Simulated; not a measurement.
# Np2O4, PBE: a self-consistent calculation at fixed positions

Program: an electronic-structure code (development build), plane waves with its own PAW datasets. The cell is a known structure type with other elements put in, at an estimated volume. It was generated, and needn't be a real material.

## Input

Lengths are in Å, energies in eV and positions fractional. Keys for the starting density, mixing and convergence are left out.

```yaml
crystal:
  lattice:
    - [2.74343171, 2.74343171, 0.0]
    - [-2.74343171, 2.74343171, 0.0]
    - [0.0, 0.0, 5.48686343]
  symmetry: { detect: false, time_reversal: true }
  atoms:
    - { symbol: Np, position: [0.0, 0.0, 0.0], spin: 3.0 }
    - { symbol: Np, position: [0.5, 0.5, 0.5], spin: 3.0 }
    - { symbol: O, position: [0.5, 0.0, 0.25] }
    - { symbol: O, position: [0.0, 0.5, 0.75] }
    - { symbol: O, position: [0.5, 0.0, 0.75] }
    - { symbol: O, position: [0.0, 0.5, 0.25] }
kpoints:
  mp_grid: { grid: [5, 5, 4], shift: [0.0, 0.0, 0.0] }
magnetization:
  spin_polarized: true
scf:
  occupations: { method: fermi_dirac, width: 0.0216 }
hamiltonian:
  pseudopotentials: { kind: paw }
  xc: pbe
basis:
  ecutwfc: 420
```

## Result

- Free energy: -31407.8574 eV per cell, -5234.6429 eV per atom (its zero depends on the PAW datasets)
- Energy extrapolated to zero smearing: -31407.8453 eV per cell
- Valence electrons: 54
- k-points at the start of the run: 51
- Spin: collinear
- Total spin moment of the cell: about 6.0 μB

Electrons near each atom are the smooth valence density's integral over a sphere (radii in Å: Np 1.40, O 0.95). The spheres may overlap, only waves up to 11 Å⁻¹ are summed, and the values aren't ionic charges. The spin moments are the program's own, from other spheres that don't overlap.

| Atom | Electrons | Spin moment, μB |
|---|---|---|
| Np 1 | 12.09 | 2.75 |
| Np 2 | 12.09 | 2.75 |
| O 3 | 5.69 | -0.09 |
| O 4 | 5.69 | -0.09 |
| O 5 | 5.69 | -0.09 |
| O 6 | 5.69 | -0.09 |

Long-wave Fourier components of the smooth valence density, as the integral over the cell of the density times exp(-iG·r), in electrons:

| h k l | d, Å | Re | Im |
|---|---|---|---|
| 1 0 1 | 3.168 | 14.1 | 0.00 |
| 1 0 -1 | 3.168 | 14.1 | 0.00 |
| 0 1 1 | 3.168 | 14.1 | 0.00 |
| 0 1 -1 | 3.168 | 14.1 | 0.00 |
| 0 0 2 | 2.743 | -5.61 | 0.00 |
| 1 1 0 | 2.743 | -5.61 | 0.00 |
| 1 -1 0 | 2.743 | -5.61 | 0.00 |
| 1 1 2 | 1.940 | 16.9 | 0.00 |
| 1 1 -2 | 1.940 | 16.9 | 0.00 |
| 1 -1 2 | 1.940 | 16.9 | 0.00 |
| 1 -1 -2 | 1.940 | 16.9 | 0.00 |
| 2 0 0 | 1.940 | 16.9 | 0.00 |
| 0 2 0 | 1.940 | 16.9 | 0.00 |
| 0 1 3 | 1.654 | 2.88 | 0.00 |

This state isn't known to be the ground state. An open f shell has many self-consistent states, and a run often ends in a higher one.
